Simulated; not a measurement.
# Nb8P8, r2SCAN: a self-consistent calculation at fixed positions

Program: an electronic-structure code (development build), plane waves with its own PAW datasets. The cell is strained, with displaced atoms. It was generated, and needn't be a real material.

## Input

Lengths are in Å, energies in eV and positions fractional. Keys for the starting density, mixing and convergence are left out.

```yaml
crystal:
  lattice:
    - [0.137584, 6.773824, -0.014557]
    - [6.860382, 0.137584, 0.125539]
    - [1.642075, 1.740308, -5.700325]
  atoms:
    - { symbol: Nb, position: [0.026373, 0.98629, 0.0145] }
    - { symbol: Nb, position: [0.02034, 0.496354, 0.003009] }
    - { symbol: Nb, position: [0.491774, 0.969917, 0.02136] }
    - { symbol: Nb, position: [0.493312, 0.504988, 0.004955] }
    - { symbol: Nb, position: [0.378693, 0.125321, 0.495421] }
    - { symbol: Nb, position: [0.358312, 0.619484, 0.508297] }
    - { symbol: Nb, position: [0.865885, 0.13856, 0.479389] }
    - { symbol: Nb, position: [0.896748, 0.623014, 0.497884] }
    - { symbol: P, position: [0.256188, 0.25631, 0.000512] }
    - { symbol: P, position: [0.252906, 0.743925, 0.967243] }
    - { symbol: P, position: [0.748255, 0.249534, 0.991872] }
    - { symbol: P, position: [0.754541, 0.755974, 0.001464] }
    - { symbol: P, position: [0.133671, 0.381947, 0.515282] }
    - { symbol: P, position: [0.13849, 0.896378, 0.490923] }
    - { symbol: P, position: [0.633723, 0.384976, 0.508747] }
    - { symbol: P, position: [0.62509, 0.853736, 0.505386] }
kpoints:
  mp_grid: { grid: [3, 3, 3], shift: [0.0, 0.0, 0.0] }
magnetization:
  spin_polarized: false
scf:
  occupations: { method: fermi_dirac }
  lower_state_search: "off"
hamiltonian:
  pseudopotentials: { kind: paw }
  xc: r2scan
total_charge: -2
basis:
  ecutwfc: 500
```

## Result

- Free energy: -42556.9928 eV per cell, -2659.8121 eV per atom (its zero depends on the PAW datasets)
- Energy extrapolated to zero smearing: -42556.8478 eV per cell
- Valence electrons: 146
- k-points at the start of the run: 14
- Spin: not polarised

Electrons near each atom are the smooth valence density's integral over a sphere (radii in Å: Nb 1.40, P 1.39). The spheres may overlap, only waves up to 11 Å⁻¹ are summed, and the values aren't ionic charges.

| Atom | Electrons |
|---|---|
| Nb 1 | 11.67 |
| Nb 2 | 11.77 |
| Nb 3 | 11.66 |
| Nb 4 | 11.71 |
| Nb 5 | 11.65 |
| Nb 6 | 11.80 |
| Nb 7 | 11.59 |
| Nb 8 | 11.72 |
| P 9 | 5.20 |
| P 10 | 5.50 |
| P 11 | 4.82 |
| P 12 | 5.07 |
| P 13 | 5.29 |
| P 14 | 5.14 |
| P 15 | 5.11 |
| P 16 | 4.98 |

Long-wave Fourier components of the smooth valence density, as its integral over the cell times exp(-iG·r), in electrons:

| h k l | d, Å | Re | Im |
|---|---|---|---|
| 0 1 0 | 6.633 | -1.86 | 2.42 |
| 1 0 0 | 6.482 | 0.60 | -5.88 |
| 0 0 1 | 5.725 | -0.03 | -2.87 |
| 1 0 1 | 5.079 | 0.30 | -3.09 |
| 0 1 1 | 5.008 | -0.38 | -0.14 |
| 1 -1 0 | 4.721 | -3.24 | 1.26 |
| 1 1 0 | 4.555 | 0.23 | -0.03 |
| 1 1 1 | 4.481 | -0.07 | -2.31 |
| 0 1 -1 | 3.875 | 1.81 | 6.01 |
| 1 0 -1 | 3.784 | -2.12 | -1.53 |
| 1 -1 1 | 3.696 | 2.62 | 0.99 |
| 1 -1 -1 | 3.591 | 2.66 | 1.42 |
| 0 2 0 | 3.317 | 20.7 | -17.4 |
| 2 0 1 | 3.251 | 22.4 | -26.0 |

This state isn't known to be the ground state.
